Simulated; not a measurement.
# F22Hf4V2Na2, r2SCAN: a self-consistent calculation at fixed positions

Program: an electronic-structure code (development build), plane waves with its own PAW datasets. The cell is strained, with displaced atoms. It was generated, and needn't be a real material.

## Input

Lengths are in Å, energies in eV and positions fractional. Keys for the starting density, mixing and convergence are left out.

```yaml
crystal:
  lattice:
    - [1.041734, 3.570929, 6.995387]
    - [4.658519, -3.383651, -0.179017]
    - [3.844663, 6.886998, -6.997015]
  atoms:
    - { symbol: F, position: [0.192414, 0.360233, 0.08188] }
    - { symbol: F, position: [0.679661, 0.856019, 0.58384] }
    - { symbol: F, position: [0.307131, 0.144795, 0.421139] }
    - { symbol: F, position: [0.802395, 0.647459, 0.92731] }
    - { symbol: Hf, position: [0.352183, 0.626115, 0.1251] }
    - { symbol: Hf, position: [0.859883, 0.139285, 0.623467] }
    - { symbol: Hf, position: [0.139697, 0.863088, 0.366282] }
    - { symbol: Hf, position: [0.627808, 0.391482, 0.862134] }
    - { symbol: V, position: [0.248907, 0.763318, 0.761316] }
    - { symbol: V, position: [0.767373, 0.276626, 0.245841] }
    - { symbol: F, position: [0.994626, 0.021077, 0.504631] }
    - { symbol: F, position: [0.491593, 0.503092, 0.998891] }
    - { symbol: F, position: [0.266062, 0.763384, 0.961861] }
    - { symbol: F, position: [0.774053, 0.27055, 0.468291] }
    - { symbol: F, position: [0.443727, 0.521257, 0.758955] }
    - { symbol: F, position: [0.927013, 0.022487, 0.237787] }
    - { symbol: F, position: [0.23961, 0.723092, 0.549605] }
    - { symbol: F, position: [0.734677, 0.239013, 0.042384] }
    - { symbol: F, position: [0.061391, 0.964059, 0.743092] }
    - { symbol: F, position: [0.541136, 0.466911, 0.23865] }
    - { symbol: F, position: [0.171499, 0.838068, 0.166953] }
    - { symbol: F, position: [0.66611, 0.324572, 0.651014] }
    - { symbol: F, position: [0.340354, 0.66751, 0.329014] }
    - { symbol: F, position: [0.824902, 0.152869, 0.841588] }
    - { symbol: Na, position: [0.004203, 0.02766, 0.997001] }
    - { symbol: Na, position: [0.500164, 0.481284, 0.481151] }
    - { symbol: F, position: [0.485889, 0.055119, 0.8154] }
    - { symbol: F, position: [0.95214, 0.546608, 0.299873] }
    - { symbol: F, position: [0.056244, 0.441471, 0.695448] }
    - { symbol: F, position: [0.550204, 0.957875, 0.208093] }
kpoints:
  mp_grid: { grid: [3, 3, 2], shift: [0.5, 0.5, 0.0] }
magnetization:
  spin_polarized: false
scf:
  occupations: { method: fermi_dirac }
  lower_state_search: "off"
hamiltonian:
  pseudopotentials: { kind: paw }
  xc: r2scan
basis:
  ecutwfc: 500
```

## Result

- Free energy: -89597.6751 eV per cell, -2986.5892 eV per atom (its zero depends on the PAW datasets)
- Energy extrapolated to zero smearing: -89597.2809 eV per cell
- Valence electrons: 302
- k-points at the start of the run: 10
- Spin: not polarised

Electrons near each atom are the smooth valence density's integral over a sphere (radii in Å: F 0.96, Hf 1.40, V 1.40, Na 1.40). The spheres may overlap, only waves up to 11 Å⁻¹ are summed, and the values aren't ionic charges.

| Atom | Electrons |
|---|---|
| F 1 | 6.92 |
| F 2 | 6.79 |
| F 3 | 6.83 |
| F 4 | 6.87 |
| Hf 5 | 24.73 |
| Hf 6 | 24.52 |
| Hf 7 | 24.09 |
| Hf 8 | 24.61 |
| V 9 | 11.91 |
| V 10 | 12.08 |
| F 11 | 6.79 |
| F 12 | 6.79 |
| F 13 | 6.81 |
| F 14 | 6.83 |
| F 15 | 6.81 |
| F 16 | 6.72 |
| F 17 | 6.72 |
| F 18 | 6.74 |
| F 19 | 6.75 |
| F 20 | 6.76 |
| F 21 | 6.78 |
| F 22 | 6.78 |
| F 23 | 6.78 |
| F 24 | 6.75 |
| Na 25 | 8.32 |
| Na 26 | 8.31 |
| F 27 | 6.77 |
| F 28 | 6.80 |
| F 29 | 6.76 |
| F 30 | 6.73 |

Long-wave Fourier components of the smooth valence density, as its integral over the cell times exp(-iG·r), in electrons:

| h k l | d, Å | Re | Im |
|---|---|---|---|
| 0 0 1 | 10.153 | 1.90 | -0.97 |
| 1 0 0 | 7.514 | -1.42 | -1.11 |
| 1 0 -1 | 6.974 | 3.66 | -0.62 |
| 0 1 0 | 5.620 | -4.86 | -2.11 |
| 1 0 1 | 5.402 | -68.7 | -6.20 |
| 0 1 -1 | 5.185 | -65.8 | 3.25 |
| 0 0 2 | 5.077 | -19.4 | -0.96 |
| 1 -1 0 | 5.034 | -27.0 | 3.40 |
| 1 0 -2 | 4.833 | -1.09 | 7.17 |
| 0 1 1 | 4.686 | -5.26 | 6.09 |
| 1 -1 -1 | 4.638 | 4.24 | -1.38 |
| 1 -1 1 | 4.392 | 4.18 | 3.83 |
| 1 1 -1 | 4.154 | 1.15 | 0.19 |
| 1 1 0 | 4.107 | 151 | -0.80 |

This state isn't known to be the ground state.
